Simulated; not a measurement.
# YB12, r2SCAN: a self-consistent calculation at fixed positions

Program: an electronic-structure code (development build), plane waves with its own PAW datasets. The cell is strained, with displaced atoms. It was generated, and needn't be a real material.

## Input

Lengths are in Å, energies in eV and positions fractional. Keys for the starting density, mixing and convergence are left out.

```yaml
crystal:
  lattice:
    - [-0.015304, 3.718018, 3.694723]
    - [3.698157, -0.006473, 3.685892]
    - [3.703299, 3.714328, -0.011615]
  atoms:
    - { symbol: "Y", position: [0.984604, 0.003765, 0.012458] }
    - { symbol: B, position: [0.818666, 0.541168, 0.486059] }
    - { symbol: B, position: [0.853975, 0.477717, 0.154143] }
    - { symbol: B, position: [0.500766, 0.826145, 0.161549] }
    - { symbol: B, position: [0.494688, 0.834814, 0.532152] }
    - { symbol: B, position: [0.188322, 0.473836, 0.474632] }
    - { symbol: B, position: [0.475144, 0.215242, 0.491878] }
    - { symbol: B, position: [0.511463, 0.205047, 0.807881] }
    - { symbol: B, position: [0.211493, 0.501465, 0.837885] }
    - { symbol: B, position: [0.169618, 0.831645, 0.5086] }
    - { symbol: B, position: [0.495989, 0.53587, 0.800508] }
    - { symbol: B, position: [0.484102, 0.530467, 0.127771] }
    - { symbol: B, position: [0.839499, 0.14497, 0.493631] }
kpoints:
  mp_grid: { grid: [4, 4, 4], shift: [0.0, 0.5, 0.5] }
magnetization:
  spin_polarized: false
scf:
  occupations: { method: fermi_dirac }
  lower_state_search: "off"
hamiltonian:
  pseudopotentials: { kind: paw }
  xc: r2scan
basis:
  ecutwfc: 500
```

## Result

- Free energy: -5737.4308 eV per cell, -441.3408 eV per atom (its zero depends on the PAW datasets)
- Energy extrapolated to zero smearing: -5737.4114 eV per cell
- Valence electrons: 47
- k-points at the start of the run: 32
- Spin: not polarised

Electrons near each atom are the smooth valence density's integral over a sphere (radii in Å: Y 1.40, B 1.15). The spheres may overlap, only waves up to 11 Å⁻¹ are summed, and the values aren't ionic charges.

| Atom | Electrons |
|---|---|
| Y 1 | 9.07 |
| B 2 | 3.50 |
| B 3 | 3.32 |
| B 4 | 3.28 |
| B 5 | 3.71 |
| B 6 | 3.63 |
| B 7 | 3.79 |
| B 8 | 3.69 |
| B 9 | 3.80 |
| B 10 | 3.47 |
| B 11 | 4.30 |
| B 12 | 3.58 |
| B 13 | 3.48 |

Long-wave Fourier components of the smooth valence density, as the integral over the cell of the density times exp(-iG·r), in electrons:

| h k l | d, Å | Re | Im |
|---|---|---|---|
| 1 0 0 | 4.292 | 0.40 | -0.29 |
| 0 0 1 | 4.287 | 1.14 | 0.03 |
| 0 1 0 | 4.279 | 0.42 | 0.38 |
| 1 1 1 | 4.269 | 2.11 | 0.48 |
| 1 0 1 | 3.719 | 6.69 | -1.29 |
| 0 1 1 | 3.708 | 5.47 | -0.43 |
| 1 1 0 | 3.696 | 7.48 | 0.77 |
| 1 -1 0 | 2.630 | 2.57 | 1.36 |
| 1 0 -1 | 2.625 | 1.36 | 2.04 |
| 0 1 -1 | 2.623 | 1.29 | 0.66 |
| 1 1 2 | 2.623 | -0.01 | -0.42 |
| 2 1 1 | 2.621 | 1.31 | 0.16 |
| 1 2 1 | 2.611 | 0.20 | 0.24 |
| 2 0 1 | 2.243 | 5.90 | 0.45 |

This state isn't known to be the ground state.
